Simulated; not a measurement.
# PGe, r2SCAN: a self-consistent calculation at fixed positions

Program: an electronic-structure code (development build), plane waves with its own PAW datasets. The cell is a known structure type with other elements put in, at an estimated volume, with no exact symmetry. It was generated, and needn't be a real material.

## Input

Lengths are in Å, energies in eV and positions fractional. Keys for the starting density, mixing and convergence are left out.

```yaml
crystal:
  lattice:
    - [0.01081966, 2.57587099, 2.54426578]
    - [2.53788275, 0.02140639, 2.53367905]
    - [2.55246787, 2.57986939, 0.00682028]
  atoms:
    - { symbol: P, position: [0.24931, 0.251849, 0.241409] }
    - { symbol: Ge, position: [0.987771, 0.032623, 0.970295] }
kpoints:
  mp_grid: { grid: [6, 6, 6], shift: [0.5, 0.0, 0.5] }
magnetization:
  spin_polarized: false
scf:
  occupations: { method: fermi_dirac }
  lower_state_search: "off"
hamiltonian:
  pseudopotentials: { kind: paw }
  xc: r2scan
basis:
  ecutwfc: 500
```

## Result

- Free energy: -5060.5848 eV per cell, -2530.2924 eV per atom (its zero depends on the PAW datasets)
- Energy extrapolated to zero smearing: -5060.5648 eV per cell
- Valence electrons: 19
- k-points at the start of the run: 108
- Spin: not polarised

Electrons near each atom are the smooth valence density's integral over a sphere (radii in Å: P 1.39, Ge 1.40). The spheres may overlap, only waves up to 11 Å⁻¹ are summed, and the values aren't ionic charges.

| Atom | Electrons |
|---|---|
| P 1 | 5.21 |
| Ge 2 | 13.68 |

Long-wave Fourier components of the smooth valence density, as the integral over the cell of the density times exp(-iG·r), in electrons:

| h k l | d, Å | Re | Im |
|---|---|---|---|
| 1 1 1 | 2.956 | 9.48 | 2.29 |
| 0 0 1 | 2.946 | 9.49 | 0.05 |
| 1 0 0 | 2.940 | 9.54 | -0.99 |
| 0 1 0 | 2.924 | 9.31 | -3.63 |
| 1 0 1 | 2.567 | 7.30 | 2.23 |
| 0 1 1 | 2.540 | 7.59 | -0.21 |
| 1 1 0 | 2.535 | 7.51 | -1.11 |
| 1 1 2 | 1.815 | 6.61 | 1.64 |
| 2 1 1 | 1.810 | 6.74 | 0.91 |
| 0 1 -1 | 1.798 | 6.23 | -2.55 |
| 1 -1 0 | 1.796 | 6.46 | 1.86 |
| 1 0 -1 | 1.796 | 6.68 | -0.73 |
| 1 2 1 | 1.793 | 6.65 | -0.97 |
| 2 1 2 | 1.552 | 5.41 | 2.05 |

This state isn't known to be the ground state.
